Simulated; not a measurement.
# CdSr, a composed functional with spin-orbit coupling: a self-consistent calculation at fixed positions

Program: an electronic-structure code (development build), plane waves with its own PAW datasets. The cell is a known structure type with other elements put in, at an estimated volume. It was generated, and needn't be a real material.

## Input

Lengths are in Å, energies in eV and positions fractional. Keys for the starting density, mixing and convergence are left out.

```yaml
crystal:
  lattice:
    - [3.862321, 0.0, 0.0]
    - [0.0, 3.862321, 0.0]
    - [0.0, 0.0, 3.862321]
  atoms:
    - { symbol: Cd, position: [0.0, 0.0, 0.0] }
    - { symbol: Sr, position: [0.5, 0.5, 0.5] }
kpoints:
  mp_grid: { grid: [3, 3, 3], shift: [0, 0, 0] }
magnetization:
  noncollinear: true
  spin_orbit: true
scf:
  occupations: { method: cold, width: 0.1003 }
hamiltonian:
  pseudopotentials: { kind: paw_fr }
  xc:
    exchange: pbe
    correlation: pbe
    exx: { coeff: 0.267, omega: 0.323 }
basis:
  ecutwfc: 420
```

## Result

The hybrid ran on the mesh above. Its free energy and density were then corrected to a 5×5×5 mesh, by adding the change that a PBE run showed between the two meshes.

- Free energy: -11803.5123 eV per cell, -5901.7561 eV per atom (its zero depends on the PAW datasets)
- Valence electrons: 30
- k-points at the start of the run: 4
- Spin: spinor wavefunctions, with every site's spin moment under 0.01 μB

Electrons near each atom are the smooth valence density's integral over a sphere (radii in Å: Cd 1.40, Sr 1.40). The spheres may overlap, only waves up to 11 Å⁻¹ are summed, and the values aren't ionic charges.

| Atom | Electrons |
|---|---|
| Cd 1 | 18.79 |
| Sr 2 | 8.09 |

Long-wave Fourier components of the smooth valence density, as its integral over the cell times exp(-iG·r), in electrons:

| h k l | d, Å | Re | Im |
|---|---|---|---|
| 0 0 1 | 3.862 | 9.62 | 0.00 |
| 0 1 0 | 3.862 | 9.62 | 0.00 |
| 1 0 0 | 3.862 | 9.62 | 0.00 |
| 0 1 1 | 2.731 | 16.6 | 0.00 |
| 0 1 -1 | 2.731 | 16.6 | 0.00 |
| 1 0 1 | 2.731 | 16.6 | 0.00 |
| 1 0 -1 | 2.731 | 16.6 | 0.00 |
| 1 1 0 | 2.731 | 16.6 | 0.00 |
| 1 -1 0 | 2.731 | 16.6 | 0.00 |
| 1 1 1 | 2.230 | 7.40 | 0.00 |
| 1 1 -1 | 2.230 | 7.40 | 0.00 |
| 1 -1 1 | 2.230 | 7.40 | 0.00 |
| 1 -1 -1 | 2.230 | 7.40 | 0.00 |
| 0 0 2 | 1.931 | 10.9 | 0.00 |

A later search on this cell and these settings reached a state 11 meV per atom lower, so the state above isn't the ground state.
